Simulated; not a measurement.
# In5CoYb, r2SCAN: a self-consistent calculation at fixed positions

Program: an electronic-structure code (development build), plane waves with its own PAW datasets. The cell is a known structure type with other elements put in, then strained and with its atoms displaced. It was generated, and needn't be a real material.

## Input

Lengths are in Å, energies in eV and positions fractional. Keys for the starting density, mixing and convergence are left out.

```yaml
crystal:
  lattice:
    - [4.760361, 0.002248, -0.008484]
    - [0.002248, 4.74499, -0.002989]
    - [-0.013594, -0.004789, 7.624887]
  atoms:
    - { symbol: In, position: [0.511636, 0.493794, 0.997164] }
    - { symbol: Co, position: [0.011785, 0.987158, 0.494146] }
    - { symbol: In, position: [0.488313, 0.018362, 0.291166] }
    - { symbol: In, position: [0.027493, 0.495037, 0.310034] }
    - { symbol: In, position: [0.539834, 0.990567, 0.693326] }
    - { symbol: In, position: [0.010129, 0.495678, 0.689542] }
    - { symbol: Yb, position: [0.01875, 0.990109, 0.986988] }
kpoints:
  mp_grid: { grid: [4, 4, 3], shift: [0.5, 0.5, 0.0] }
magnetization:
  spin_polarized: false
scf:
  occupations: { method: methfessel_paxton, width: 0.288 }
  lower_state_search: standard
hamiltonian:
  pseudopotentials: { kind: paw }
  xc: r2scan
basis:
  ecutwfc: 500
```

## Result

- Free energy: -46997.8710 eV per cell, -6713.9816 eV per atom (its zero depends on the PAW datasets)
- Energy extrapolated to zero smearing: -46997.9070 eV per cell
- Valence electrons: 106
- k-points at the start of the run: 24
- Spin: not polarised

Electrons near each atom are the smooth valence density's integral over a sphere (radii in Å: In 1.40, Co 1.39, Yb 1.40). The spheres may overlap, only waves up to 11 Å⁻¹ are summed, and the values aren't ionic charges.

| Atom | Electrons |
|---|---|
| In 1 | 11.40 |
| Co 2 | 16.46 |
| In 3 | 11.42 |
| In 4 | 11.45 |
| In 5 | 11.43 |
| In 6 | 11.45 |
| Yb 7 | 22.01 |

Long-wave Fourier components of the smooth valence density, as its integral over the cell times exp(-iG·r), in electrons:

| h k l | d, Å | Re | Im |
|---|---|---|---|
| 0 0 1 | 7.625 | 2.01 | 1.08 |
| 1 0 0 | 4.760 | 25.0 | -3.36 |
| 0 1 0 | 4.745 | 24.8 | 0.92 |
| 1 0 -1 | 4.045 | -2.57 | -1.79 |
| 1 0 1 | 4.032 | -9.84 | 1.18 |
| 0 1 -1 | 4.031 | -1.89 | -0.70 |
| 0 1 1 | 4.026 | -5.16 | 0.56 |
| 0 0 2 | 3.812 | 13.5 | 2.92 |
| 1 1 0 | 3.362 | 6.07 | 2.23 |
| 1 -1 0 | 3.359 | 6.11 | -2.70 |
| 1 1 -1 | 3.080 | 22.0 | -3.69 |
| 1 -1 -1 | 3.076 | 24.1 | -4.48 |
| 1 1 1 | 3.072 | 21.5 | -1.05 |
| 1 -1 1 | 3.072 | 18.8 | -1.81 |

This state isn't known to be the ground state.
